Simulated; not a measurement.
# Si2Rh4Ce2, PBE +U: a self-consistent calculation at fixed positions

Program: an electronic-structure code (development build), plane waves with its own PAW datasets. The cell is strained, with displaced atoms. It was generated, and needn't be a real material.

## Input

Lengths are in Å, energies in eV and positions fractional. Keys for the starting density, mixing and convergence are left out.

```yaml
crystal:
  lattice:
    - [3.964851, -0.02805, -0.020747]
    - [2.043955, -8.918571, -0.030427]
    - [0.020881, -0.009201, -4.022522]
  atoms:
    - { symbol: Si, position: [0.332115, 0.348, 0.75522] }
    - { symbol: Si, position: [0.644293, 0.619902, 0.225451] }
    - { symbol: Rh, position: [0.793344, 0.489187, 0.713539], spin: 1.0 }
    - { symbol: Rh, position: [0.207387, 0.500301, 0.239505], spin: -1.0 }
    - { symbol: Ce, position: [0.110773, 0.788626, 0.777994], spin: 1.0 }
    - { symbol: Ce, position: [0.93786, 0.179718, 0.232383], spin: -1.0 }
    - { symbol: Rh, position: [0.421265, 0.090502, 0.7493], spin: 1.0 }
    - { symbol: Rh, position: [0.555512, 0.886413, 0.259851], spin: -1.0 }
kpoints:
  mp_grid: { grid: [5, 2, 5], shift: [0.0, 0.5, 0.5] }
magnetization:
  spin_polarized: true
scf:
  occupations: { method: fermi_dirac }
hamiltonian:
  pseudopotentials: { kind: paw }
  xc: pbe
  hubbard:
    projectors: all-electron-ortho-atomic
    sites:
      - { species: Ce, l: f, u: 4.86, j: 0.54 }
      - { species: Rh, l: d, u: 2.12, j: 0.52 }
basis:
  ecutwfc: 420
```

## Result

- Free energy: -40035.2150 eV per cell, -5004.4019 eV per atom (its zero depends on the PAW datasets)
- Energy extrapolated to zero smearing: -40035.1628 eV per cell
- Valence electrons: 100
- k-points at the start of the run: 25
- Spin: collinear
- Total spin moment of the cell: about 0.0 μB

Electrons near each atom are the smooth valence density's integral over a sphere (radii in Å: Si 1.40, Rh 1.40, Ce 1.40). The spheres may overlap, only waves up to 11 Å⁻¹ are summed, and the values aren't ionic charges. The spin moments are the program's own, from other spheres that don't overlap.

| Atom | Electrons | Spin moment, μB |
|---|---|---|
| Si 1 | 4.06 | 0.00 |
| Si 2 | 4.31 | 0.00 |
| Rh 3 | 16.80 | 0.00 |
| Rh 4 | 16.83 | 0.00 |
| Ce 5 | 9.40 | 0.97 |
| Ce 6 | 9.42 | -0.96 |
| Rh 7 | 16.56 | 0.01 |
| Rh 8 | 16.48 | -0.01 |

Long-wave Fourier components of the smooth valence density, as its integral over the cell times exp(-iG·r), in electrons:

| h k l | d, Å | Re | Im |
|---|---|---|---|
| 0 1 0 | 8.904 | -3.86 | 1.06 |
| 0 2 0 | 4.452 | 22.8 | 0.47 |
| 0 0 1 | 4.022 | -0.63 | -0.34 |
| 1 1 0 | 3.881 | -21.7 | -4.58 |
| 1 0 0 | 3.858 | -7.57 | -3.60 |
| 0 1 1 | 3.672 | 8.62 | 0.81 |
| 0 1 -1 | 3.660 | -5.24 | -0.22 |
| 1 2 0 | 3.318 | -11.4 | -2.46 |
| 1 -1 0 | 3.276 | -17.5 | 0.69 |
| 0 2 1 | 2.991 | 8.42 | -0.01 |
| 0 2 -1 | 2.978 | -14.1 | -2.20 |
| 0 3 0 | 2.968 | -34.1 | -5.43 |
| 1 1 1 | 2.809 | 10.1 | 3.05 |
| 1 0 1 | 2.797 | -4.40 | -3.23 |

This state isn't known to be the ground state. An open f shell has many self-consistent states, and a run often ends in a higher one.
